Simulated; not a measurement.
# Mn3ZnN, r2SCAN with spin-orbit coupling: a self-consistent calculation at fixed positions

Program: an electronic-structure code (development build), plane waves with its own PAW datasets. The cell matches entry 1009051 of the Crystallography Open Database, at 0.977 times its volume per atom.

## Input

Lengths are in Å, energies in eV and positions fractional. Keys for the starting density, mixing and convergence are left out.

```yaml
crystal:
  lattice:
    - [3.871472, 0.0, 0.0]
    - [0.0, 3.871472, 0.0]
    - [0.0, 0.0, 3.871472]
  atoms:
    - { symbol: Mn, position: [0.0, 0.5, 0.5], spin: 4.5, spin_axis: [0.62685, 0.44335, 0.6407] }
    - { symbol: Mn, position: [0.5, 0.0, 0.5], spin: 4.5, spin_axis: [0.62685, 0.44335, 0.6407] }
    - { symbol: Mn, position: [0.5, 0.5, 0.0], spin: 4.5, spin_axis: [0.62685, 0.44335, 0.6407] }
    - { symbol: Zn, position: [0.0, 0.0, 0.0] }
    - { symbol: "N", position: [0.5, 0.5, 0.5] }
kpoints:
  mp_grid: { grid: [5, 5, 5], shift: [0.5, 0.5, 0.5] }
magnetization:
  noncollinear: true
  spin_orbit: true
scf:
  occupations: { method: fermi_dirac }
hamiltonian:
  pseudopotentials: { kind: paw_fr }
  xc: r2scan
basis:
  ecutwfc: 500
```

## Result

- Free energy: -15418.6044 eV per cell, -3083.7209 eV per atom (its zero depends on the PAW datasets)
- Energy extrapolated to zero smearing: -15418.5738 eV per cell
- Valence electrons: 62
- k-points at the start of the run: 63
- Spin: spinor wavefunctions
- Total spin moment of the cell: about (6.2, 4.4, 6.3) μB

Electrons near each atom are the smooth valence density's integral over a sphere (radii in Å: Mn 1.40, Zn 1.40, N 1.02). The spheres may overlap, only waves up to 11 Å⁻¹ are summed, and the values aren't ionic charges. The spin moments are the program's own, under a smooth weight round each atom that overlaps its neighbours', so an atom can show some of a neighbour's spin and they needn't add up to the total.

| Atom | Electrons | Spin moment (x, y, z), μB |
|---|---|---|
| Mn 1 | 14.97 | 1.98, 1.40, 2.02 |
| Mn 2 | 14.97 | 1.98, 1.40, 2.02 |
| Mn 3 | 14.97 | 1.98, 1.40, 2.02 |
| Zn 4 | 11.54 | -0.06, -0.04, -0.06 |
| N 5 | 5.32 | 0.55, 0.39, 0.56 |

Long-wave Fourier components of the smooth valence density, as its integral over the cell times exp(-iG·r), in electrons:

| h k l | d, Å | Re | Im |
|---|---|---|---|
| 0 0 1 | 3.872 | -6.19 | 0.00 |
| 0 1 0 | 3.872 | -6.19 | 0.00 |
| 1 0 0 | 3.872 | -6.19 | 0.00 |
| 0 1 1 | 2.737 | 1.33 | 0.00 |
| 0 1 -1 | 2.737 | 1.33 | 0.00 |
| 1 0 1 | 2.737 | 1.33 | 0.00 |
| 1 0 -1 | 2.737 | 1.33 | 0.00 |
| 1 1 0 | 2.737 | 1.33 | 0.00 |
| 1 -1 0 | 2.737 | 1.33 | 0.00 |
| 1 1 1 | 2.235 | 29.4 | 0.00 |
| 1 1 -1 | 2.235 | 29.4 | 0.00 |
| 1 -1 1 | 2.235 | 29.4 | 0.00 |
| 1 -1 -1 | 2.235 | 29.4 | 0.00 |
| 0 0 2 | 1.936 | 30.0 | 0.00 |

This state isn't known to be the ground state.
